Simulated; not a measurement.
# Tl2Mg2O8, RPBE: a self-consistent calculation at fixed positions

Program: an electronic-structure code (development build), plane waves with its own PAW datasets. The cell is a slab in vacuum. It was generated, and needn't be a real material.

## Input

Lengths are in Å, energies in eV and positions fractional. Keys for the starting density, mixing and convergence are left out.

```yaml
crystal:
  lattice:
    - [6.122442, 0.0, 0.0]
    - [-1.556014, -5.213306, 0.0]
    - [0.0, 0.0, 20.60781386]
  atoms:
    - { symbol: Tl, position: [0.738994, 0.817748, 0.57403228] }
    - { symbol: Tl, position: [0.592665, 0.27129, 0.46319465] }
    - { symbol: Mg, position: [0.028779, 0.006616, 0.41246491] }
    - { symbol: Mg, position: [0.173783, 0.550152, 0.51946479] }
    - { symbol: O, position: [0.716372, 0.972924, 0.41672491] }
    - { symbol: O, position: [0.393527, 0.566216, 0.45266738] }
    - { symbol: O, position: [0.336973, 0.035687, 0.41358209] }
    - { symbol: O, position: [0.954913, 0.554576, 0.5875351] }
    - { symbol: O, position: [0.013169, 0.222682, 0.48592261] }
    - { symbol: O, position: [0.350905, 0.395061, 0.56599369] }
    - { symbol: O, position: [0.338653, 0.899226, 0.54642011] }
    - { symbol: O, position: [0.979649, 0.711747, 0.46912942] }
kpoints:
  mp_grid: { grid: [3, 4, 1], shift: [0.5, 0.0, 0.0] }
magnetization:
  spin_polarized: false
scf:
  occupations: { method: fermi_dirac }
  lower_state_search: "off"
hamiltonian:
  pseudopotentials: { kind: paw }
  xc: rpbe
efield:
  axis: 3
  dipole_correction: true
  amplitude: -0.265
basis:
  ecutwfc: 420
```

## Result

- Free energy: -31304.7943 eV per cell, -2608.7329 eV per atom (its zero depends on the PAW datasets)
- Energy extrapolated to zero smearing: -31304.4757 eV per cell
- Valence electrons: 94
- k-points at the start of the run: 7
- Spin: not polarised

Electrons near each atom are the smooth valence density's integral over a sphere (radii in Å: Tl 1.40, Mg 1.40, O 0.95). The spheres may overlap, only waves up to 11 Å⁻¹ are summed, and the values aren't ionic charges.

| Atom | Electrons |
|---|---|
| Tl 1 | 11.02 |
| Tl 2 | 11.25 |
| Mg 3 | 10.20 |
| Mg 4 | 10.89 |
| O 5 | 5.43 |
| O 6 | 5.36 |
| O 7 | 5.55 |
| O 8 | 5.40 |
| O 9 | 5.47 |
| O 10 | 5.36 |
| O 11 | 5.31 |
| O 12 | 5.47 |

Long-wave Fourier components of the smooth valence density, as its integral over the cell times exp(-iG·r), in electrons:

| h k l | d, Å | Re | Im |
|---|---|---|---|
| 0 0 1 | 20.608 | -86.2 | -3.32 |
| 0 0 2 | 10.304 | 65.1 | 5.82 |
| 0 0 3 | 6.869 | -36.9 | -6.94 |
| 1 0 0 | 5.867 | 4.75 | -3.43 |
| 1 0 1 | 5.643 | -5.59 | 4.31 |
| 1 0 -1 | 5.643 | -2.69 | 3.68 |
| 0 1 0 | 5.213 | 3.40 | 5.10 |
| 0 0 4 | 5.152 | 9.41 | 6.57 |
| 1 0 2 | 5.098 | 4.38 | -5.87 |
| 1 0 -2 | 5.098 | 0.81 | -4.95 |
| 0 1 1 | 5.054 | -7.77 | -14.5 |
| 0 1 -1 | 5.054 | 4.74 | 6.13 |
| 0 1 2 | 4.652 | 7.51 | 18.7 |
| 0 1 -2 | 4.652 | -14.4 | -15.3 |

This state isn't known to be the ground state.
